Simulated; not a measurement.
# TbAs4O6Br, a composed functional +U: a self-consistent calculation at fixed positions

Program: an electronic-structure code (development build), plane waves with its own PAW datasets. The cell is a known structure type with other elements put in, at an estimated volume. It was generated, and needn't be a real material.

## Input

Lengths are in Å, energies in eV and positions fractional. Keys for the starting density, mixing and convergence are left out.

```yaml
crystal:
  lattice:
    - [5.13218379, 0.0, 0.0]
    - [-2.5660914, 4.44460536, 0.0]
    - [0.0, 0.0, 8.74238264]
  atoms:
    - { symbol: Tb, position: [0.0, 0.0, 0.5] }
    - { symbol: As, position: [0.33333, 0.66667, 0.20796] }
    - { symbol: As, position: [0.66666, 0.33333, 0.20796] }
    - { symbol: As, position: [0.33333, 0.66667, 0.79204] }
    - { symbol: As, position: [0.66667, 0.33334, 0.79204] }
    - { symbol: O, position: [0.5, 0.0, 0.3171] }
    - { symbol: O, position: [0.5, 0.5, 0.3171] }
    - { symbol: O, position: [0.0, 0.5, 0.3171] }
    - { symbol: O, position: [0.0, 0.5, 0.6829] }
    - { symbol: O, position: [0.5, 0.5, 0.6829] }
    - { symbol: O, position: [0.5, 0.0, 0.6829] }
    - { symbol: Br, position: [0.0, 0.0, 0.0] }
kpoints:
  mp_grid: { grid: [4, 4, 2], shift: [0.0, 0.0, 0.0] }
magnetization:
  spin_polarized: false
scf:
  occupations: { method: cold, width: 0.0341 }
hamiltonian:
  pseudopotentials: { kind: paw }
  xc:
    exchange: { pbe: { weight: 1.0, kappa: 1.097, mu: 0.2229 } }
    correlation: pbesol
  hubbard:
    projectors: all-electron-ortho-atomic
    sites: [{ species: Tb, l: f, u_eff: 3.68 }]
basis:
  ecutwfc: 420
```

## Result

- Free energy: -35641.6911 eV per cell, -2970.1409 eV per atom (its zero depends on the PAW datasets)
- Energy extrapolated to zero smearing: -35641.6891 eV per cell
- Valence electrons: 122
- k-points at the start of the run: 20 (the crystal's symmetry wasn't imposed)
- Spin: not polarised

Electrons near each atom are the smooth valence density's integral over a sphere (radii in Å: Tb 1.40, As 1.40, O 0.95, Br 1.40). The spheres may overlap, only waves up to 11 Å⁻¹ are summed, and the values aren't ionic charges.

| Atom | Electrons |
|---|---|
| Tb 1 | 16.77 |
| As 2 | 15.43 |
| As 3 | 15.43 |
| As 4 | 15.43 |
| As 5 | 15.43 |
| O 6 | 5.88 |
| O 7 | 5.88 |
| O 8 | 5.88 |
| O 9 | 5.88 |
| O 10 | 5.88 |
| O 11 | 5.88 |
| Br 12 | 6.02 |

Eigenvalues of the Hubbard occupation matrices (for one spin):

- Tb 1 4f: 0.00 0.00 0.54 1.00 1.00 1.00 1.00

Long-wave Fourier components of the smooth valence density, as its integral over the cell times exp(-iG·r), in electrons:

| h k l | d, Å | Re | Im |
|---|---|---|---|
| 0 0 1 | 8.742 | -10.6 | 0.00 |
| 0 1 0 | 4.445 | -15.3 | 0.00 |
| 1 0 0 | 4.445 | -15.3 | 0.00 |
| 1 -1 0 | 4.445 | -15.3 | 0.00 |
| 0 0 2 | 4.371 | -42.3 | 0.00 |
| 0 1 1 | 3.962 | -11.6 | 0.00 |
| 0 1 -1 | 3.962 | -11.6 | 0.00 |
| 1 0 1 | 3.962 | -11.6 | 0.00 |
| 1 0 -1 | 3.962 | -11.6 | 0.00 |
| 1 -1 1 | 3.962 | -11.6 | 0.00 |
| 1 -1 -1 | 3.962 | -11.6 | 0.00 |
| 0 1 2 | 3.116 | 38.6 | 0.00 |
| 0 1 -2 | 3.116 | 38.6 | 0.00 |
| 1 0 2 | 3.116 | 38.6 | 0.00 |

This state isn't known to be the ground state.
